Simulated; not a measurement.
# Au3In3Ge2Si, r2SCAN: a self-consistent calculation at fixed positions

Program: an electronic-structure code (development build), plane waves with its own PAW datasets. The cell is a crystal's, with a point defect. It was generated, and needn't be a real material.

## Input

Lengths are in Å, energies in eV and positions fractional. Keys for the starting density, mixing and convergence are left out.

```yaml
crystal:
  lattice:
    - [7.986036, 0.243585, -0.081036]
    - [-3.782067, 6.709489, 0.175692]
    - [-0.037105, 0.071469, 3.495446]
  atoms:
    - { symbol: Au, position: [0.989525, 0.996737, 0.001088] }
    - { symbol: Au, position: [0.298787, 0.661981, 0.591889] }
    - { symbol: Au, position: [0.673573, 0.339537, 0.519188] }
    - { symbol: In, position: [0.269489, 0.992863, 0.468903] }
    - { symbol: In, position: [0.707827, 0.741443, 0.587603] }
    - { symbol: In, position: [0.047214, 0.325938, 0.52855] }
    - { symbol: Ge, position: [0.62883, 0.014201, 0.013733] }
    - { symbol: Si, position: [0.363325, 0.369683, 0.09648] }
    - { symbol: Ge, position: [0.979151, 0.593825, 0.002026] }
kpoints:
  mp_grid: { grid: [3, 3, 5], shift: [0.0, 0.5, 0.0] }
magnetization:
  spin_polarized: false
scf:
  occupations: { method: fermi_dirac, width: 0.0115 }
  lower_state_search: "off"
hamiltonian:
  pseudopotentials: { kind: paw }
  xc: r2scan
basis:
  ecutwfc: 500
```

## Result

- Free energy: -65568.4010 eV per cell, -7285.3779 eV per atom (its zero depends on the PAW datasets)
- Energy extrapolated to zero smearing: -65568.4001 eV per cell
- Valence electrons: 128
- k-points at the start of the run: 23
- Spin: not polarised

Electrons near each atom are the smooth valence density's integral over a sphere (radii in Å: Au 1.40, In 1.40, Ge 1.40, Si 1.40). The spheres may overlap, only waves up to 11 Å⁻¹ are summed, and the values aren't ionic charges.

| Atom | Electrons |
|---|---|
| Au 1 | 17.93 |
| Au 2 | 17.96 |
| Au 3 | 17.75 |
| In 4 | 11.45 |
| In 5 | 11.43 |
| In 6 | 11.58 |
| Ge 7 | 12.60 |
| Si 8 | 2.89 |
| Ge 9 | 12.68 |

Long-wave Fourier components of the smooth valence density, as its integral over the cell times exp(-iG·r), in electrons:

| h k l | d, Å | Re | Im |
|---|---|---|---|
| 1 0 0 | 7.077 | 12.5 | 4.91 |
| 0 1 0 | 6.817 | 4.53 | 5.91 |
| 1 -1 0 | 6.704 | -11.6 | 1.43 |
| 1 1 0 | 4.058 | 9.56 | 0.21 |
| 2 -1 0 | 3.987 | 21.7 | 5.79 |
| 1 -2 0 | 3.847 | 27.0 | -2.09 |
| 2 0 0 | 3.538 | -4.56 | -14.8 |
| 0 0 1 | 3.493 | -12.9 | 11.1 |
| 0 2 0 | 3.409 | 10.7 | -2.61 |
| 2 -2 0 | 3.352 | 0.59 | 2.92 |
| 0 1 1 | 3.162 | 13.6 | -1.47 |
| 1 -1 -1 | 3.149 | 14.3 | 2.94 |
| 1 0 1 | 3.134 | 18.6 | 9.52 |
| 1 0 -1 | 3.130 | 18.4 | 12.3 |

This state isn't known to be the ground state.
